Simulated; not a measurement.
# Mn2Ni4S8, a composed functional: a self-consistent calculation at fixed positions

Program: an electronic-structure code (development build), plane waves with its own PAW datasets. The cell is a known structure type with other elements put in, at an estimated volume. It was generated, and needn't be a real material.

## Input

Lengths are in Å, energies in eV and positions fractional. Keys for the starting density, mixing and convergence are left out.

```yaml
crystal:
  lattice:
    - [0.0, 4.734828, 4.734828]
    - [4.734828, 0.0, 4.734828]
    - [4.734828, 4.734828, 0.0]
  atoms:
    - { symbol: Mn, position: [0.125, 0.125, 0.125] }
    - { symbol: Mn, position: [0.875, 0.875, 0.875] }
    - { symbol: Ni, position: [0.5, 0.5, 0.5] }
    - { symbol: Ni, position: [0.0, 0.5, 0.5] }
    - { symbol: Ni, position: [0.5, 0.5, 0.0] }
    - { symbol: Ni, position: [0.5, 0.0, 0.5] }
    - { symbol: S, position: [0.259, 0.259, 0.259] }
    - { symbol: S, position: [0.277, 0.741, 0.741] }
    - { symbol: S, position: [0.259, 0.259, 0.723] }
    - { symbol: S, position: [0.741, 0.277, 0.741] }
    - { symbol: S, position: [0.723, 0.259, 0.259] }
    - { symbol: S, position: [0.741, 0.741, 0.741] }
    - { symbol: S, position: [0.259, 0.723, 0.259] }
    - { symbol: S, position: [0.741, 0.741, 0.277] }
kpoints:
  mp_grid: { grid: [4, 4, 4], shift: [0.0, 0.0, 0.0] }
magnetization:
  spin_polarized: false
scf:
  occupations: { method: fermi_dirac }
  lower_state_search: "off"
hamiltonian:
  pseudopotentials: { kind: paw }
  xc:
    exchange: { pbe: { weight: 1.0, kappa: 0.799, mu: 0.1843 } }
    correlation: lyp
basis:
  ecutwfc: 420
```

## Result

- Free energy: -38251.6317 eV per cell, -2732.2594 eV per atom (its zero depends on the PAW datasets)
- Energy extrapolated to zero smearing: -38251.4518 eV per cell
- Valence electrons: 150
- k-points at the start of the run: 8
- Spin: not polarised

Electrons near each atom are the smooth valence density's integral over a sphere (radii in Å: Mn 1.40, Ni 1.38, S 1.32). The spheres may overlap, only waves up to 11 Å⁻¹ are summed, and the values aren't ionic charges.

| Atom | Electrons |
|---|---|
| Mn 1 | 14.97 |
| Mn 2 | 14.97 |
| Ni 3 | 18.13 |
| Ni 4 | 18.13 |
| Ni 5 | 18.13 |
| Ni 6 | 18.13 |
| S 7 | 5.52 |
| S 8 | 5.52 |
| S 9 | 5.52 |
| S 10 | 5.52 |
| S 11 | 5.52 |
| S 12 | 5.52 |
| S 13 | 5.52 |
| S 14 | 5.52 |

Long-wave Fourier components of the smooth valence density, as its integral over the cell times exp(-iG·r), in electrons:

| h k l | d, Å | Re | Im |
|---|---|---|---|
| 0 1 0 | 5.467 | -17.1 | 0.00 |
| 1 0 0 | 5.467 | -17.1 | 0.00 |
| 1 1 1 | 5.467 | 17.1 | 0.00 |
| 0 0 1 | 5.467 | -17.1 | 0.00 |
| 1 -1 0 | 3.348 | 22.3 | 0.00 |
| 1 2 1 | 3.348 | -22.3 | 0.00 |
| 2 1 1 | 3.348 | -22.3 | 0.00 |
| 0 1 -1 | 3.348 | 22.3 | 0.00 |
| 1 0 -1 | 3.348 | 22.3 | 0.00 |
| 1 1 2 | 3.348 | -22.3 | 0.00 |
| 0 2 1 | 2.855 | -40.3 | 0.00 |
| 1 -1 1 | 2.855 | 40.3 | 0.00 |
| 1 -1 -1 | 2.855 | 40.3 | 0.00 |
| 2 0 1 | 2.855 | -40.3 | 0.00 |

This state isn't known to be the ground state.
